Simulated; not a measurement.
# TbO4BrBi2, a composed functional: a self-consistent calculation at fixed positions

Program: an electronic-structure code (development build), plane waves with its own PAW datasets. The cell is disordered. It was generated, and needn't be a real material.

## Input

Lengths are in Å, energies in eV and positions fractional. Keys for the starting density, mixing and convergence are left out.

```yaml
crystal:
  lattice:
    - [4.816265, -1.27395, 0.785201]
    - [0.245939, 5.263792, 0.658042]
    - [-0.796657, 1.110404, 5.682535]
  atoms:
    - { symbol: Tb, position: [0.094648, 0.399441, 0.189723] }
    - { symbol: O, position: [0.652086, 0.086182, 0.413342] }
    - { symbol: O, position: [0.034981, 0.669875, 0.617117] }
    - { symbol: O, position: [0.731634, 0.369362, 0.795378] }
    - { symbol: O, position: [0.149661, 0.354002, 0.762042] }
    - { symbol: Br, position: [0.366966, 0.102034, 0.66174] }
    - { symbol: Bi, position: [0.643079, 0.662842, 0.369969] }
    - { symbol: Bi, position: [0.834044, 0.914969, 0.841796] }
kpoints:
  mp_grid: { grid: [4, 4, 3], shift: [0.5, 0.0, 0.0] }
magnetization:
  spin_polarized: false
scf:
  occupations: { method: fermi_dirac }
  lower_state_search: "off"
hamiltonian:
  pseudopotentials: { kind: paw }
  xc: { exchange: pbe, correlation: pbe }
basis:
  ecutwfc: 420
```

## Result

- Free energy: -39774.3462 eV per cell, -4971.7933 eV per atom (its zero depends on the PAW datasets)
- Energy extrapolated to zero smearing: -39773.8659 eV per cell
- Valence electrons: 80
- k-points at the start of the run: 24
- Spin: not polarised

Electrons near each atom are the smooth valence density's integral over a sphere (radii in Å: Tb 1.40, O 0.95, Br 1.40, Bi 1.40). The spheres may overlap, only waves up to 11 Å⁻¹ are summed, and the values aren't ionic charges.

| Atom | Electrons |
|---|---|
| Tb 1 | 16.77 |
| O 2 | 5.54 |
| O 3 | 5.42 |
| O 4 | 5.43 |
| O 5 | 5.47 |
| Br 6 | 6.26 |
| Bi 7 | 12.77 |
| Bi 8 | 12.74 |

Long-wave Fourier components of the smooth valence density, as its integral over the cell times exp(-iG·r), in electrons:

| h k l | d, Å | Re | Im |
|---|---|---|---|
| 0 0 1 | 5.568 | -5.47 | 2.72 |
| 0 1 0 | 4.972 | -9.46 | -2.74 |
| 1 0 0 | 4.952 | 12.6 | 10.9 |
| 0 1 1 | 4.436 | -0.84 | 7.66 |
| 1 -1 0 | 3.893 | 3.61 | 14.1 |
| 1 0 1 | 3.760 | 7.26 | -0.47 |
| 1 0 -1 | 3.643 | 14.7 | -6.19 |
| 1 -1 -1 | 3.565 | -11.8 | 5.89 |
| 0 1 -1 | 3.251 | -0.43 | -18.0 |
| 1 1 0 | 3.220 | -20.6 | 5.91 |
| 1 1 1 | 3.093 | -9.51 | 11.0 |
| 1 -1 1 | 2.913 | 13.9 | 9.14 |
| 0 1 2 | 2.821 | 2.18 | 18.3 |
| 0 0 2 | 2.784 | -17.7 | 6.74 |

This state isn't known to be the ground state.
